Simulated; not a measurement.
# Se2NdRb, PBE: a self-consistent calculation at fixed positions

Program: an electronic-structure code (development build), plane waves with its own PAW datasets. The cell is strained, with displaced atoms. It was generated, and needn't be a real material.

## Input

Lengths are in Å, energies in eV and positions fractional. Keys for the starting density, mixing and convergence are left out.

```yaml
crystal:
  lattice:
    - [2.14598, 3.822787, -0.027184]
    - [-2.121811, 3.808833, -0.009603]
    - [-0.040142, -2.582636, 7.946222]
  atoms:
    - { symbol: Se, position: [0.287864, 0.219594, 0.701083] }
    - { symbol: Se, position: [0.916874, 0.638981, 0.312114] }
    - { symbol: Nd, position: [0.581035, 0.410625, 0.464643] }
    - { symbol: Rb, position: [0.019908, 0.055517, 0.007255] }
kpoints:
  mp_grid: { grid: [5, 5, 3], shift: [0.5, 0.0, 0.0] }
magnetization:
  spin_polarized: false
scf:
  occupations: { method: fermi_dirac }
  lower_state_search: "off"
hamiltonian:
  pseudopotentials: { kind: paw }
  xc: pbe
basis:
  ecutwfc: 420
```

## Result

- Free energy: -21540.8201 eV per cell, -5385.2050 eV per atom (its zero depends on the PAW datasets)
- Energy extrapolated to zero smearing: -21540.4962 eV per cell
- Valence electrons: 55
- k-points at the start of the run: 38
- Spin: not polarised

Electrons near each atom are the smooth valence density's integral over a sphere (radii in Å: Se 1.40, Nd 1.40, Rb 1.40). The spheres may overlap, only waves up to 11 Å⁻¹ are summed, and the values aren't ionic charges.

| Atom | Electrons |
|---|---|
| Se 1 | 14.99 |
| Se 2 | 15.25 |
| Nd 3 | 11.55 |
| Rb 4 | 7.48 |

Long-wave Fourier components of the smooth valence density, as its integral over the cell times exp(-iG·r), in electrons:

| h k l | d, Å | Re | Im |
|---|---|---|---|
| 0 0 1 | 7.934 | -14.5 | -2.52 |
| 0 0 2 | 3.967 | -6.22 | 4.87 |
| 1 1 -1 | 3.773 | 1.50 | -1.61 |
| 1 0 0 | 3.683 | 5.93 | -2.55 |
| 0 1 0 | 3.672 | -7.55 | -8.73 |
| 1 1 0 | 3.623 | -11.1 | 2.85 |
| 1 0 -1 | 3.576 | -9.01 | 8.06 |
| 0 1 -1 | 3.543 | -5.38 | -8.21 |
| 1 1 -2 | 3.226 | 30.3 | -6.69 |
| 0 1 1 | 3.154 | 29.8 | 12.1 |
| 1 0 1 | 3.147 | 23.7 | -13.1 |
| 1 1 1 | 2.963 | 7.46 | -6.27 |
| 1 0 -2 | 2.955 | 5.63 | 1.81 |
| 0 1 -2 | 2.925 | 12.7 | 7.02 |

This state isn't known to be the ground state.
